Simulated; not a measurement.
# F6Rb2Co, PBE +U: a self-consistent calculation at fixed positions

Program: an electronic-structure code (development build), plane waves with its own PAW datasets. The cell is strained, with displaced atoms. It was generated, and needn't be a real material.

## Input

Lengths are in Å, energies in eV and positions fractional. Keys for the starting density, mixing and convergence are left out.

```yaml
crystal:
  lattice:
    - [-0.206119, 4.450862, 4.339136]
    - [4.132412, -0.050978, 4.183995]
    - [4.063869, 4.227178, 0.017566]
  atoms:
    - { symbol: F, position: [0.83492, 0.167613, 0.170751] }
    - { symbol: F, position: [0.184372, 0.834816, 0.171266] }
    - { symbol: F, position: [0.190351, 0.783236, 0.778754] }
    - { symbol: F, position: [0.821949, 0.183392, 0.816178] }
    - { symbol: F, position: [0.175045, 0.188478, 0.815837] }
    - { symbol: F, position: [0.809664, 0.798777, 0.197307] }
    - { symbol: Rb, position: [0.219699, 0.240868, 0.272261] }
    - { symbol: Rb, position: [0.78362, 0.771544, 0.749024] }
    - { symbol: Co, position: [0.000953, 0.001923, 0.004544] }
kpoints:
  mp_grid: { grid: [4, 4, 4], shift: [0.0, 0.0, 0.0] }
magnetization:
  spin_polarized: true
scf:
  occupations: { method: fermi_dirac, width: 0.1028 }
hamiltonian:
  pseudopotentials: { kind: paw }
  xc: pbe
  hubbard:
    projectors: all-electron-ortho-atomic
    sites:
      - { species: Co, l: d, u_eff: 5.65 }
      - { species: F, l: p, u_eff: 0.0 }
    v: [{ species: [Co, F], l: [d, p], v: 0.43, r_cut: 1.674 }]
basis:
  ecutwfc: 420
```

## Result

- Free energy: -16504.5089 eV per cell, -1833.8343 eV per atom (its zero depends on the PAW datasets)
- Energy extrapolated to zero smearing: -16504.5089 eV per cell
- Valence electrons: 77
- k-points at the start of the run: 36
- Spin: collinear
- Total spin moment of the cell: about 1.0 μB

Electrons near each atom are the smooth valence density's integral over a sphere (radii in Å: F 0.96, Rb 1.40, Co 1.39). The spheres may overlap, only waves up to 11 Å⁻¹ are summed, and the values aren't ionic charges. The spin moments are the program's own, from other spheres that don't overlap.

| Atom | Electrons | Spin moment, μB |
|---|---|---|
| F 1 | 7.28 | 0.06 |
| F 2 | 6.97 | 0.03 |
| F 3 | 6.73 | 0.01 |
| F 4 | 6.90 | 0.01 |
| F 5 | 6.98 | 0.00 |
| F 6 | 6.83 | 0.00 |
| Rb 7 | 7.45 | 0.00 |
| Rb 8 | 7.47 | 0.00 |
| Co 9 | 24.51 | 0.66 |

Long-wave Fourier components of the smooth valence density, as its integral over the cell times exp(-iG·r), in electrons:

| h k l | d, Å | Re | Im |
|---|---|---|---|
| 1 0 0 | 5.156 | 33.9 | -0.49 |
| 0 1 0 | 4.914 | 30.6 | 0.52 |
| 1 1 1 | 4.834 | 24.9 | 0.66 |
| 0 0 1 | 4.814 | 28.1 | 0.51 |
| 1 0 1 | 4.355 | 19.5 | 1.36 |
| 1 1 0 | 4.249 | 18.7 | -0.50 |
| 0 1 1 | 4.193 | 18.4 | -2.50 |
| 1 -1 0 | 3.121 | 18.1 | 1.92 |
| 2 1 1 | 3.102 | 16.1 | -0.23 |
| 1 0 -1 | 3.031 | 16.2 | 1.20 |
| 0 1 -1 | 2.984 | 16.5 | 0.33 |
| 1 2 1 | 2.940 | 14.3 | -6.98 |
| 1 1 2 | 2.930 | 15.4 | -5.76 |
| 2 0 1 | 2.697 | 9.55 | -0.02 |

This state isn't known to be the ground state.
